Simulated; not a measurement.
# OSnBe3, r2SCAN with spin-orbit coupling: a self-consistent calculation at fixed positions

Program: an electronic-structure code (development build), plane waves with its own PAW datasets. The cell is a known structure type with other elements put in, then strained and with its atoms displaced. It was generated, and needn't be a real material.

## Input

Lengths are in Å, energies in eV and positions fractional. Keys for the starting density, mixing and convergence are left out.

```yaml
crystal:
  lattice:
    - [3.99501, -0.073924, -0.003401]
    - [-0.073924, 4.055908, 0.129688]
    - [-0.003401, 0.129688, 4.125809]
  atoms:
    - { symbol: O, position: [0.49053, 0.504711, 0.494306] }
    - { symbol: Sn, position: [0.995131, 0.009489, 0.000152] }
    - { symbol: Be, position: [0.013171, 0.506985, 0.494825] }
    - { symbol: Be, position: [0.512364, 0.007016, 0.511772] }
    - { symbol: Be, position: [0.508653, 0.506472, 0.008352] }
kpoints:
  mp_grid: { grid: [5, 5, 5], shift: [0.5, 0.0, 0.5] }
magnetization:
  noncollinear: true
  spin_orbit: true
scf:
  occupations: { method: gaussian, width: 0.153 }
hamiltonian:
  pseudopotentials: { kind: paw_fr }
  xc: r2scan
basis:
  ecutwfc: 500
```

## Result

- Free energy: -6874.3867 eV per cell, -1374.8773 eV per atom (its zero depends on the PAW datasets)
- Energy extrapolated to zero smearing: -6874.3816 eV per cell
- Valence electrons: 26
- k-points at the start of the run: 63
- Spin: spinor wavefunctions, with every site's spin moment under 0.01 μB

Electrons near each atom are the smooth valence density's integral over a sphere (radii in Å: O 0.95, Sn 1.40, Be 1.31). The spheres may overlap, only waves up to 11 Å⁻¹ are summed, and the values aren't ionic charges.

| Atom | Electrons |
|---|---|
| O 1 | 5.65 |
| Sn 2 | 12.40 |
| Be 3 | 1.58 |
| Be 4 | 1.51 |
| Be 5 | 1.51 |

Long-wave Fourier components of the smooth valence density, as its integral over the cell times exp(-iG·r), in electrons:

| h k l | d, Å | Re | Im |
|---|---|---|---|
| 0 0 1 | 4.120 | 4.29 | -0.20 |
| 0 1 0 | 4.048 | 4.21 | -0.42 |
| 1 0 0 | 3.993 | 4.18 | 0.07 |
| 0 1 1 | 2.983 | 12.1 | -0.35 |
| 1 -1 0 | 2.896 | 11.8 | 1.14 |
| 1 0 1 | 2.867 | 11.8 | 0.65 |
| 1 0 -1 | 2.867 | 11.8 | 0.41 |
| 0 1 -1 | 2.800 | 11.5 | -0.79 |
| 1 1 0 | 2.792 | 11.5 | -0.03 |
| 1 -1 -1 | 2.421 | 3.22 | 0.38 |
| 1 1 1 | 2.360 | 2.98 | -0.54 |
| 1 -1 1 | 2.320 | 2.84 | 0.04 |
| 1 1 -1 | 2.266 | 2.63 | -0.18 |
| 0 0 2 | 2.060 | 8.52 | 0.20 |

This state isn't known to be the ground state.
